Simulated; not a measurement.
# Ag20, PBE: a self-consistent calculation at fixed positions

Program: an electronic-structure code (development build), plane waves with its own PAW datasets. The cell is a slab in vacuum. It was generated, and needn't be a real material.

## Input

Lengths are in Å, energies in eV and positions fractional. Keys for the starting density, mixing and convergence are left out.

```yaml
crystal:
  lattice:
    - [5.938368, 0.0, 0.0]
    - [0.658171, 2.686262, 0.0]
    - [0.0, 0.0, 29.580207]
  atoms:
    - { symbol: Ag, position: [0.111088, 0.48608, 0.035536] }
    - { symbol: Ag, position: [0.966279, 0.042054, 0.119084] }
    - { symbol: Ag, position: [0.841744, 0.548097, 0.192852] }
    - { symbol: Ag, position: [0.621642, 0.174842, 0.266919] }
    - { symbol: Ag, position: [0.4559, 0.713243, 0.335844] }
    - { symbol: Ag, position: [0.208308, 0.327351, 0.411885] }
    - { symbol: Ag, position: [0.07805, 0.946538, 0.480474] }
    - { symbol: Ag, position: [0.885001, 0.546269, 0.560932] }
    - { symbol: Ag, position: [0.707543, 0.13512, 0.624479] }
    - { symbol: Ag, position: [0.530307, 0.706754, 0.702173] }
    - { symbol: Ag, position: [0.682664, 0.103372, 0.035871] }
    - { symbol: Ag, position: [0.499597, 0.835664, 0.104365] }
    - { symbol: Ag, position: [0.310494, 0.395378, 0.180801] }
    - { symbol: Ag, position: [0.111133, 0.936941, 0.253758] }
    - { symbol: Ag, position: [0.94974, 0.506484, 0.330437] }
    - { symbol: Ag, position: [0.779291, 0.134765, 0.403835] }
    - { symbol: Ag, position: [0.637969, 0.64697, 0.472148] }
    - { symbol: Ag, position: [0.412733, 0.262248, 0.540886] }
    - { symbol: Ag, position: [0.280736, 0.818449, 0.627955] }
    - { symbol: Ag, position: [0.056858, 0.480707, 0.690668] }
kpoints:
  mp_grid: { grid: [3, 7, 1], shift: [0.5, 0.5, 0.0] }
magnetization:
  spin_polarized: false
scf:
  occupations: { method: fermi_dirac }
  lower_state_search: "off"
hamiltonian:
  pseudopotentials: { kind: paw }
  xc: pbe
basis:
  ecutwfc: 420
```

## Result

- Free energy: -151805.8806 eV per cell, -7590.2940 eV per atom (its zero depends on the PAW datasets)
- Energy extrapolated to zero smearing: -151805.7784 eV per cell
- Valence electrons: 380
- k-points at the start of the run: 11
- Spin: not polarised

Electrons near each atom are the smooth valence density's integral over a sphere (radii in Å: Ag 1.40). The spheres may overlap, only waves up to 11 Å⁻¹ are summed, and the values aren't ionic charges.

| Atom | Electrons |
|---|---|
| Ag 1 | 18.00 |
| Ag 2 | 18.12 |
| Ag 3 | 18.20 |
| Ag 4 | 18.16 |
| Ag 5 | 18.13 |
| Ag 6 | 18.21 |
| Ag 7 | 18.23 |
| Ag 8 | 18.17 |
| Ag 9 | 18.24 |
| Ag 10 | 18.04 |
| Ag 11 | 18.11 |
| Ag 12 | 18.13 |
| Ag 13 | 18.11 |
| Ag 14 | 18.17 |
| Ag 15 | 18.15 |
| Ag 16 | 18.28 |
| Ag 17 | 18.22 |
| Ag 18 | 18.08 |
| Ag 19 | 18.19 |
| Ag 20 | 18.07 |

Long-wave Fourier components of the smooth valence density, as its integral over the cell times exp(-iG·r), in electrons:

| h k l | d, Å | Re | Im |
|---|---|---|---|
| 0 0 1 | 29.580 | -84.9 | -89.9 |
| 0 0 2 | 14.790 | 8.71 | -79.8 |
| 0 0 3 | 9.860 | 29.5 | -21.0 |
| 0 0 4 | 7.395 | -7.59 | 4.28 |
| 0 0 5 | 5.916 | -14.6 | -34.9 |
| 1 0 0 | 5.768 | 10.3 | 12.5 |
| 1 0 1 | 5.661 | 10.1 | -16.5 |
| 1 0 -1 | 5.661 | -3.72 | 14.4 |
| 1 0 2 | 5.374 | 1.55 | 12.8 |
| 1 0 -2 | 5.374 | 5.35 | 3.65 |
| 1 0 3 | 4.979 | -5.91 | 1.17 |
| 1 0 -3 | 4.979 | -6.87 | 6.99 |
| 0 0 6 | 4.930 | 13.0 | -23.8 |
| 1 0 4 | 4.548 | 18.4 | 12.4 |

This state isn't known to be the ground state.
